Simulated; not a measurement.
# CH4, r2SCAN: a self-consistent calculation at fixed positions

Program: an electronic-structure code (development build), plane waves with its own PAW datasets. The system is an isolated atom, molecule or cluster in a periodic box.

## Input

Lengths are in Å, energies in eV and positions fractional. Keys for the starting density, mixing and convergence are left out.

```yaml
crystal:
  lattice:
    - [12.397104, 0.0, 0.0]
    - [0.0, 12.205992, 0.0]
    - [0.0, 0.0, 12.197628]
  atoms:
    - { symbol: C, position: [0.512787095, 0.524863411, 0.519479804] }
    - { symbol: H, position: [0.428376087, 0.564916737, 0.536757899] }
    - { symbol: H, position: [0.523230389, 0.534027728, 0.4353816] }
    - { symbol: H, position: [0.513022169, 0.435083263, 0.545790797] }
    - { symbol: H, position: [0.571623913, 0.559752737, 0.5646184] }
kpoints:
  mp_grid: { grid: [1, 1, 1], shift: [0.0, 0.0, 0.0] }
magnetization:
  spin_polarized: false
scf:
  occupations: { method: gaussian, width: 0.0147 }
  lower_state_search: "off"
hamiltonian:
  pseudopotentials: { kind: paw }
  xc: r2scan
basis:
  ecutwfc: 500
```

## Result

- Free energy: -316.3420 eV per cell, -63.2684 eV per atom (its zero depends on the PAW datasets)
- Energy extrapolated to zero smearing: -316.3420 eV per cell
- Valence electrons: 8
- k-points at the start of the run: 1
- Spin: not polarised

Electrons near each atom are the smooth valence density's integral over a sphere (radii in Å: C 1.06, H 0.66). The spheres may overlap, only waves up to 11 Å⁻¹ are summed, and the values aren't ionic charges.

| Atom | Electrons |
|---|---|
| C 1 | 4.61 |
| H 2 | 0.78 |
| H 3 | 0.94 |
| H 4 | 0.81 |
| H 5 | 0.99 |

Long-wave Fourier components of the smooth valence density, as its integral over the cell times exp(-iG·r), in electrons:

| h k l | d, Å | Re | Im |
|---|---|---|---|
| 1 0 0 | 12.397 | -7.56 | 0.52 |
| 0 1 0 | 12.206 | -7.48 | 1.16 |
| 0 0 1 | 12.198 | -7.53 | 0.97 |
| 1 1 0 | 8.698 | 7.04 | -1.56 |
| 1 -1 0 | 8.698 | 7.12 | 0.56 |
| 1 0 1 | 8.695 | 7.05 | -1.37 |
| 1 0 -1 | 8.695 | 7.18 | 0.42 |
| 0 1 1 | 8.628 | 6.92 | -1.97 |
| 0 1 -1 | 8.628 | 7.15 | -0.20 |
| 1 1 1 | 7.082 | -6.48 | 2.26 |
| 1 1 -1 | 7.082 | -6.79 | 0.64 |
| 1 -1 1 | 7.082 | -6.73 | 0.28 |
| 1 -1 -1 | 7.082 | -6.66 | -1.36 |
| 2 0 0 | 6.199 | 6.39 | -0.96 |

This state isn't known to be the ground state.
